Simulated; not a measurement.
# NaF6P, a composed functional: a self-consistent calculation at fixed positions

Program: an electronic-structure code (development build), plane waves with its own PAW datasets. The cell is strained, with displaced atoms. It was generated, and needn't be a real material.

## Input

Lengths are in Å, energies in eV and positions fractional. Keys for the starting density, mixing and convergence are left out.

```yaml
crystal:
  lattice:
    - [0.03393, 3.690581, 3.705979]
    - [3.638597, -0.039, 3.778909]
    - [3.666092, 3.791006, -0.066495]
  atoms:
    - { symbol: Na, position: [0.52014, 0.486503, 0.489954] }
    - { symbol: F, position: [0.805074, 0.207596, 0.180058] }
    - { symbol: F, position: [0.222046, 0.775436, 0.204874] }
    - { symbol: F, position: [0.215275, 0.802945, 0.795945] }
    - { symbol: F, position: [0.792788, 0.186525, 0.817107] }
    - { symbol: F, position: [0.185875, 0.199167, 0.805889] }
    - { symbol: F, position: [0.801355, 0.802129, 0.198056] }
    - { symbol: P, position: [0.003157, 0.990987, 0.007021] }
kpoints:
  mp_grid: { grid: [4, 4, 4], shift: [0.0, 0.5, 0.5] }
magnetization:
  spin_polarized: false
scf:
  occupations: { method: fermi_dirac }
  lower_state_search: "off"
hamiltonian:
  pseudopotentials: { kind: paw }
  xc:
    exchange: { pbe: { weight: 1.0, kappa: 0.971, mu: 0.1401 } }
    correlation: lyp
basis:
  ecutwfc: 420
```

## Result

- Free energy: -7033.4098 eV per cell, -879.1762 eV per atom (its zero depends on the PAW datasets)
- Energy extrapolated to zero smearing: -7033.4098 eV per cell
- Valence electrons: 56
- k-points at the start of the run: 32
- Spin: not polarised

Electrons near each atom are the smooth valence density's integral over a sphere (radii in Å: Na 1.40, F 0.96, P 1.39). The spheres may overlap, only waves up to 11 Å⁻¹ are summed, and the values aren't ionic charges.

| Atom | Electrons |
|---|---|
| Na 1 | 8.44 |
| F 2 | 7.06 |
| F 3 | 6.90 |
| F 4 | 7.01 |
| F 5 | 6.99 |
| F 6 | 7.00 |
| F 7 | 6.99 |
| P 8 | 16.16 |

Long-wave Fourier components of the smooth valence density, as its integral over the cell times exp(-iG·r), in electrons:

| h k l | d, Å | Re | Im |
|---|---|---|---|
| 0 0 1 | 4.371 | 8.08 | -0.56 |
| 0 1 0 | 4.327 | 6.23 | -0.24 |
| 1 1 1 | 4.272 | 7.61 | -0.16 |
| 1 0 0 | 4.219 | 5.74 | 0.70 |
| 1 1 0 | 3.774 | 24.0 | -0.84 |
| 1 0 1 | 3.758 | 23.2 | 1.06 |
| 0 1 1 | 3.635 | 23.5 | 1.08 |
| 0 1 -1 | 2.713 | 1.40 | -2.52 |
| 1 1 2 | 2.635 | 1.93 | 0.74 |
| 1 2 1 | 2.621 | 1.54 | 2.22 |
| 1 0 -1 | 2.615 | 1.50 | -0.22 |
| 2 1 1 | 2.615 | 0.88 | -1.65 |
| 1 -1 0 | 2.591 | 0.05 | 0.79 |
| 1 0 2 | 2.293 | -5.56 | 1.66 |

This state isn't known to be the ground state.
